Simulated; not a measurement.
# Ta2K4S8Ag2, a composed functional: a self-consistent calculation at fixed positions

Program: an electronic-structure code (development build), plane waves with its own PAW datasets. The cell is a known structure type with other elements put in, at an estimated volume, with no exact symmetry. It was generated, and needn't be a real material.

## Input

Lengths are in Å, energies in eV and positions fractional. Keys for the starting density, mixing and convergence are left out.

```yaml
crystal:
  lattice:
    - [-5.74419921, 0.00569215, -0.00886979]
    - [2.88903807, 0.0114796, 11.02409807]
    - [2.86576418, 6.41644866, 0.01278401]
  atoms:
    - { symbol: Ta, position: [0.366872, 0.7505, 0.734896] }
    - { symbol: Ta, position: [0.639569, 0.253826, 0.252593] }
    - { symbol: K, position: [0.551086, 0.108859, 0.761654] }
    - { symbol: K, position: [0.18625, 0.378901, 0.754245] }
    - { symbol: K, position: [0.429658, 0.894361, 0.22864] }
    - { symbol: K, position: [0.796948, 0.620462, 0.239841] }
    - { symbol: S, position: [0.237594, 0.129541, 0.029799] }
    - { symbol: S, position: [0.880743, 0.127399, 0.442677] }
    - { symbol: S, position: [0.578507, 0.378107, 0.467443] }
    - { symbol: S, position: [0.810729, 0.367061, 0.051516] }
    - { symbol: S, position: [0.751129, 0.869008, 0.955896] }
    - { symbol: S, position: [0.123932, 0.87262, 0.544998] }
    - { symbol: S, position: [0.469648, 0.628198, 0.556161] }
    - { symbol: S, position: [0.206847, 0.638627, 0.94807] }
    - { symbol: Ag, position: [0.859209, 0.763664, 0.73768] }
    - { symbol: Ag, position: [0.111033, 0.237444, 0.238587] }
kpoints:
  mp_grid: { grid: [4, 2, 3], shift: [0.5, 0.5, 0.5] }
magnetization:
  spin_polarized: false
scf:
  occupations: { method: methfessel_paxton, width: 0.2637 }
  lower_state_search: "off"
hamiltonian:
  pseudopotentials: { kind: paw }
  xc: { exchange: { rpw86: 0.49, b88: 0.51 }, correlation: lda }
basis:
  ecutwfc: 420
```

## Result

- Free energy: -49208.1683 eV per cell, -3075.5105 eV per atom (its zero depends on the PAW datasets)
- Energy extrapolated to zero smearing: -49208.1683 eV per cell
- Valence electrons: 148
- k-points at the start of the run: 12
- Spin: not polarised

Electrons near each atom are the smooth valence density's integral over a sphere (radii in Å: Ta 1.40, K 1.40, S 1.32, Ag 1.40). The spheres may overlap, only waves up to 11 Å⁻¹ are summed, and the values aren't ionic charges.

| Atom | Electrons |
|---|---|
| Ta 1 | 11.78 |
| Ta 2 | 11.65 |
| K 3 | 7.85 |
| K 4 | 7.84 |
| K 5 | 7.85 |
| K 6 | 7.83 |
| S 7 | 5.47 |
| S 8 | 5.59 |
| S 9 | 5.40 |
| S 10 | 5.61 |
| S 11 | 5.54 |
| S 12 | 5.61 |
| S 13 | 5.55 |
| S 14 | 5.55 |
| Ag 15 | 18.37 |
| Ag 16 | 18.30 |

Long-wave Fourier components of the smooth valence density, as the integral over the cell of the density times exp(-iG·r), in electrons:

| h k l | d, Å | Re | Im |
|---|---|---|---|
| 0 1 0 | 11.020 | 3.87 | 0.18 |
| 0 0 1 | 6.419 | 1.11 | 0.83 |
| 0 1 1 | 5.553 | -41.3 | -2.85 |
| 0 1 -1 | 5.540 | 43.9 | -2.78 |
| 0 2 0 | 5.510 | -51.5 | 0.76 |
| 1 -1 0 | 5.106 | 4.66 | 1.89 |
| 1 0 0 | 5.103 | 2.92 | 2.91 |
| 1 -1 -1 | 5.102 | -2.57 | -0.47 |
| 1 0 -1 | 5.093 | 1.48 | 0.78 |
| 1 -2 -1 | 4.274 | -14.2 | -2.14 |
| 1 -2 0 | 4.273 | -12.2 | -3.02 |
| 1 1 0 | 4.266 | -10.0 | -5.15 |
| 1 1 -1 | 4.258 | 12.8 | 2.45 |
| 0 2 1 | 4.186 | -4.53 | -1.07 |

This state isn't known to be the ground state.
